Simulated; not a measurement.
# Y6B4, PBE: a self-consistent calculation at fixed positions

Program: an electronic-structure code (development build), plane waves with its own PAW datasets. The cell is a known structure type with other elements put in, then strained and with its atoms displaced. It was generated, and needn't be a real material.

## Input

Lengths are in Å, energies in eV and positions fractional. Keys for the starting density, mixing and convergence are left out.

```yaml
crystal:
  lattice:
    - [6.937534, -0.127864, -0.05078]
    - [-0.127864, 6.975483, -0.027033]
    - [-0.026831, -0.014283, 3.634775]
  atoms:
    - { symbol: "Y", position: [0.989283, 0.014494, 0.017341] }
    - { symbol: "Y", position: [0.487691, 0.501303, 0.003027] }
    - { symbol: "Y", position: [0.159394, 0.704302, 0.514235] }
    - { symbol: "Y", position: [0.329122, 0.165242, 0.52242] }
    - { symbol: "Y", position: [0.83625, 0.339009, 0.524282] }
    - { symbol: "Y", position: [0.662323, 0.824281, 0.507881] }
    - { symbol: B, position: [0.402856, 0.886621, 0.9566] }
    - { symbol: B, position: [0.126725, 0.383727, 0.974202] }
    - { symbol: B, position: [0.629315, 0.087656, 0.02973] }
    - { symbol: B, position: [0.895663, 0.60983, 0.960247] }
kpoints:
  mp_grid: { grid: [3, 3, 5], shift: [0.5, 0.0, 0.5] }
magnetization:
  spin_polarized: false
scf:
  occupations: { method: fermi_dirac }
  lower_state_search: "off"
hamiltonian:
  pseudopotentials: { kind: paw }
  xc: pbe
basis:
  ecutwfc: 420
```

## Result

- Free energy: -23714.4800 eV per cell, -2371.4480 eV per atom (its zero depends on the PAW datasets)
- Energy extrapolated to zero smearing: -23714.3483 eV per cell
- Valence electrons: 78
- k-points at the start of the run: 23
- Spin: not polarised

Electrons near each atom are the smooth valence density's integral over a sphere (radii in Å: Y 1.40, B 1.15). The spheres may overlap, only waves up to 11 Å⁻¹ are summed, and the values aren't ionic charges.

| Atom | Electrons |
|---|---|
| Y 1 | 9.17 |
| Y 2 | 9.09 |
| Y 3 | 9.09 |
| Y 4 | 9.09 |
| Y 5 | 9.08 |
| Y 6 | 9.15 |
| B 7 | 2.69 |
| B 8 | 2.60 |
| B 9 | 2.64 |
| B 10 | 2.61 |

Long-wave Fourier components of the smooth valence density, as its integral over the cell times exp(-iG·r), in electrons:

| h k l | d, Å | Re | Im |
|---|---|---|---|
| 0 1 0 | 6.972 | 1.59 | 0.85 |
| 1 0 0 | 6.933 | 0.48 | -0.08 |
| 1 -1 0 | 5.009 | 3.33 | 0.47 |
| 1 1 0 | 4.828 | 3.13 | -1.44 |
| 0 0 1 | 3.634 | -5.64 | 2.99 |
| 0 2 0 | 3.486 | -0.81 | 0.78 |
| 2 0 0 | 3.467 | 1.35 | 1.19 |
| 1 0 -1 | 3.239 | -0.94 | 0.03 |
| 0 1 -1 | 3.234 | -0.83 | -0.25 |
| 0 1 1 | 3.212 | -0.66 | -2.29 |
| 1 0 1 | 3.199 | 0.32 | 0.14 |
| 1 -2 0 | 3.162 | 9.75 | 2.30 |
| 2 -1 0 | 3.151 | -14.3 | -2.02 |
| 1 2 0 | 3.069 | -11.8 | 1.32 |

This state isn't known to be the ground state.
